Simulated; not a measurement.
# Ni10B10, RPBE: a self-consistent calculation at fixed positions

Program: an electronic-structure code (development build), plane waves with its own PAW datasets. The cell is a slab in vacuum. It was generated, and needn't be a real material.

## Input

Lengths are in Å, energies in eV and positions fractional. Keys for the starting density, mixing and convergence are left out.

```yaml
crystal:
  lattice:
    - [4.220714, 0.0, 0.0]
    - [-0.136504, -2.631738, 0.0]
    - [0.0, 0.0, 29.9873759]
  atoms:
    - { symbol: Ni, position: [0.338248, 0.258806, 0.28345261] }
    - { symbol: Ni, position: [0.33583, 0.239567, 0.38221369] }
    - { symbol: Ni, position: [0.358486, 0.182268, 0.47879344] }
    - { symbol: Ni, position: [0.372762, 0.176434, 0.57087661] }
    - { symbol: Ni, position: [0.369508, 0.155114, 0.66828959] }
    - { symbol: Ni, position: [0.635643, 0.741681, 0.33365676] }
    - { symbol: Ni, position: [0.650401, 0.711416, 0.43005206] }
    - { symbol: Ni, position: [0.649924, 0.694295, 0.52273109] }
    - { symbol: Ni, position: [0.63171, 0.682028, 0.62035178] }
    - { symbol: Ni, position: [0.66065, 0.636144, 0.71392499] }
    - { symbol: B, position: [0.870039, 0.259398, 0.28540217] }
    - { symbol: B, position: [0.851193, 0.197591, 0.38042853] }
    - { symbol: B, position: [0.846292, 0.186196, 0.47933877] }
    - { symbol: B, position: [0.82947, 0.205537, 0.57605886] }
    - { symbol: B, position: [0.850862, 0.187776, 0.66871704] }
    - { symbol: B, position: [0.166373, 0.705489, 0.33560552] }
    - { symbol: B, position: [0.146895, 0.701231, 0.43022929] }
    - { symbol: B, position: [0.168274, 0.728375, 0.52601751] }
    - { symbol: B, position: [0.162097, 0.656339, 0.62100938] }
    - { symbol: B, position: [0.159365, 0.629763, 0.71654739] }
kpoints:
  mp_grid: { grid: [4, 7, 1], shift: [0.5, 0.0, 0.0] }
magnetization:
  spin_polarized: false
scf:
  occupations: { method: gaussian, width: 0.0703 }
  lower_state_search: "off"
hamiltonian:
  pseudopotentials: { kind: paw }
  xc: rpbe
efield:
  axis: 3
  dipole_correction: true
  amplitude: -0.217
basis:
  ecutwfc: 420
```

## Result

- Free energy: -60007.5244 eV per cell, -3000.3762 eV per atom (its zero depends on the PAW datasets)
- Energy extrapolated to zero smearing: -60007.5078 eV per cell
- Valence electrons: 210
- k-points at the start of the run: 14
- Spin: not polarised

Electrons near each atom are the smooth valence density's integral over a sphere (radii in Å: Ni 1.38, B 1.15). The spheres may overlap, only waves up to 11 Å⁻¹ are summed, and the values aren't ionic charges.

| Atom | Electrons |
|---|---|
| Ni 1 | 17.98 |
| Ni 2 | 18.77 |
| Ni 3 | 18.84 |
| Ni 4 | 18.89 |
| Ni 5 | 18.83 |
| Ni 6 | 18.60 |
| Ni 7 | 18.64 |
| Ni 8 | 18.90 |
| Ni 9 | 18.94 |
| Ni 10 | 18.21 |
| B 11 | 2.58 |
| B 12 | 2.90 |
| B 13 | 2.99 |
| B 14 | 2.95 |
| B 15 | 2.94 |
| B 16 | 2.97 |
| B 17 | 2.89 |
| B 18 | 3.00 |
| B 19 | 2.88 |
| B 20 | 2.57 |

Long-wave Fourier components of the smooth valence density, as the integral over the cell of the density times exp(-iG·r), in electrons:

| h k l | d, Å | Re | Im |
|---|---|---|---|
| 0 0 1 | 29.987 | -140 | 0.82 |
| 0 0 2 | 14.994 | 10.4 | -0.99 |
| 0 0 3 | 9.996 | 44.0 | -0.15 |
| 0 0 4 | 7.497 | -7.56 | 1.69 |
| 0 0 5 | 5.997 | -28.2 | -1.25 |
| 0 0 6 | 4.998 | 11.3 | -1.47 |
| 0 0 7 | 4.284 | 15.7 | 3.03 |
| 1 0 0 | 4.215 | -83.0 | -0.03 |
| 1 0 1 | 4.174 | 42.3 | -3.96 |
| 1 0 -1 | 4.174 | 70.8 | 2.71 |
| 1 0 2 | 4.058 | -2.24 | 6.02 |
| 1 0 -2 | 4.058 | -10.8 | -3.32 |
| 1 0 3 | 3.884 | -5.02 | -4.18 |
| 1 0 -3 | 3.884 | -29.4 | 2.44 |

This state isn't known to be the ground state. Spin polarisation was switched off, and a magnetic state may lie much lower.
